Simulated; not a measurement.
# Te4Rb4C2, a composed functional: a self-consistent calculation at fixed positions

Program: an electronic-structure code (development build), plane waves with its own PAW datasets. The cell is a known structure type with other elements put in, then strained and with its atoms displaced. It was generated, and needn't be a real material.

## Input

Lengths are in Å, energies in eV and positions fractional. Keys for the starting density, mixing and convergence are left out.

```yaml
crystal:
  lattice:
    - [0.017619, -0.235723, 6.950638]
    - [7.856051, 0.265816, 0.019309]
    - [4.171805, 7.362985, -3.711142]
  atoms:
    - { symbol: Te, position: [0.892757, 0.297117, 0.780582] }
    - { symbol: Te, position: [0.10359, 0.705528, 0.206917] }
    - { symbol: Te, position: [0.611589, 0.088339, 0.211751] }
    - { symbol: Te, position: [0.412221, 0.90636, 0.795312] }
    - { symbol: Rb, position: [0.137018, 0.178123, 0.289721] }
    - { symbol: Rb, position: [0.861015, 0.813509, 0.713579] }
    - { symbol: Rb, position: [0.358151, 0.463672, 0.711119] }
    - { symbol: Rb, position: [0.637358, 0.53887, 0.280353] }
    - { symbol: C, position: [0.251473, 0.016485, 0.986015] }
    - { symbol: C, position: [0.77096, 0.99887, 0.003811] }
kpoints:
  mp_grid: { grid: [3, 3, 3], shift: [0.0, 0.0, 0.0] }
magnetization:
  spin_polarized: false
scf:
  occupations: { method: fermi_dirac, width: 0.0335 }
  lower_state_search: "off"
hamiltonian:
  pseudopotentials: { kind: paw }
  xc:
    exchange: { pbe: { weight: 1.0, kappa: 0.694, mu: 0.2233 } }
    correlation: pbe
basis:
  ecutwfc: 420
```

## Result

- Free energy: -41490.3273 eV per cell, -4149.0327 eV per atom (its zero depends on the PAW datasets)
- Energy extrapolated to zero smearing: -41490.3273 eV per cell
- Valence electrons: 108
- k-points at the start of the run: 14
- Spin: not polarised

Electrons near each atom are the smooth valence density's integral over a sphere (radii in Å: Te 1.40, Rb 1.40, C 1.06). The spheres may overlap, only waves up to 11 Å⁻¹ are summed, and the values aren't ionic charges.

| Atom | Electrons |
|---|---|
| Te 1 | 14.03 |
| Te 2 | 14.03 |
| Te 3 | 14.02 |
| Te 4 | 14.02 |
| Rb 5 | 7.45 |
| Rb 6 | 7.45 |
| Rb 7 | 7.45 |
| Rb 8 | 7.46 |
| C 9 | 3.02 |
| C 10 | 3.05 |

Long-wave Fourier components of the smooth valence density, as its integral over the cell times exp(-iG·r), in electrons:

| h k l | d, Å | Re | Im |
|---|---|---|---|
| 0 0 1 | 7.087 | 14.6 | 0.25 |
| 0 1 1 | 7.073 | 15.3 | 0.60 |
| 0 1 0 | 6.668 | 14.7 | 0.41 |
| 1 0 -1 | 6.408 | -0.31 | 0.78 |
| 1 0 0 | 6.069 | -0.10 | 1.84 |
| 1 1 0 | 5.218 | 0.26 | 0.43 |
| 1 -1 -1 | 5.174 | 1.04 | 0.38 |
| 1 -1 -2 | 4.387 | 24.2 | -2.02 |
| 1 1 -1 | 4.213 | -23.3 | 1.93 |
| 1 1 1 | 4.191 | 23.0 | -1.16 |
| 0 1 2 | 4.177 | 7.55 | 2.29 |
| 1 0 -2 | 4.036 | -1.07 | -0.26 |
| 1 -1 0 | 3.998 | -21.8 | 1.69 |
| 0 1 -1 | 3.928 | 7.78 | 1.63 |

This state isn't known to be the ground state.
